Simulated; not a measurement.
# Ba2CuBrC2, PBE0: a self-consistent calculation at fixed positions

Program: an electronic-structure code (development build), plane waves with its own PAW datasets. The cell is a known structure type with other elements put in, at an estimated volume. It was generated, and needn't be a real material.

## Input

Lengths are in Å, energies in eV and positions fractional. Keys for the starting density, mixing and convergence are left out.

```yaml
crystal:
  lattice:
    - [4.310644, 0.0, 0.0]
    - [-2.155322, 3.733133, 0.0]
    - [-2.155322, 1.244378, 9.87356]
  atoms:
    - { symbol: Ba, position: [0.7475, 0.2525, 0.2425] }
    - { symbol: Ba, position: [0.2525, 0.7475, 0.7575] }
    - { symbol: Cu, position: [0.5, 0.5, 0.5] }
    - { symbol: Br, position: [0.0, 0.0, 0.0] }
    - { symbol: C, position: [0.439, 0.561, 0.317] }
    - { symbol: C, position: [0.561, 0.439, 0.683] }
kpoints:
  mp_grid: { grid: [3, 3, 1], shift: [0, 0, 0] }
magnetization:
  spin_polarized: false
scf:
  occupations: { method: cold, width: 0.0183 }
hamiltonian:
  pseudopotentials: { kind: paw }
  xc: pbe0
basis:
  ecutwfc: 420
```

## Result

The hybrid ran on the mesh above. Its free energy and density were then corrected to a 5×5×2 mesh, by adding the change that a PBE run showed between the two meshes.

- Free energy: -21814.5797 eV per cell, -3635.7633 eV per atom (its zero depends on the PAW datasets)
- Valence electrons: 54
- k-points at the start of the run: 4
- Spin: not polarised

Electrons near each atom are the smooth valence density's integral over a sphere (radii in Å: Ba 1.40, Cu 1.40, Br 1.40, C 1.06). The spheres may overlap, only waves up to 11 Å⁻¹ are summed, and the values aren't ionic charges.

| Atom | Electrons |
|---|---|
| Ba 1 | 7.43 |
| Ba 2 | 7.43 |
| Cu 3 | 19.21 |
| Br 4 | 6.12 |
| C 5 | 3.61 |
| C 6 | 3.61 |

Long-wave Fourier components of the smooth valence density, as its integral over the cell times exp(-iG·r), in electrons:

| h k l | d, Å | Re | Im |
|---|---|---|---|
| 0 0 1 | 9.874 | -14.3 | 0.00 |
| 0 0 2 | 4.937 | 4.97 | 0.00 |
| 0 1 0 | 3.704 | -17.4 | 0.00 |
| 1 0 0 | 3.704 | -17.4 | 0.00 |
| 1 -1 -1 | 3.704 | -17.4 | 0.00 |
| 0 1 1 | 3.620 | 14.4 | 0.00 |
| 1 0 -1 | 3.620 | 14.4 | 0.00 |
| 1 -1 0 | 3.620 | 14.4 | 0.00 |
| 0 1 -1 | 3.333 | 26.9 | 0.00 |
| 1 -1 -2 | 3.333 | 26.9 | 0.00 |
| 1 0 1 | 3.333 | 26.9 | 0.00 |
| 0 0 3 | 3.291 | -8.05 | 0.00 |
| 0 1 2 | 3.158 | -10.4 | 0.00 |
| 1 0 -2 | 3.158 | -10.4 | 0.00 |

This state isn't known to be the ground state.
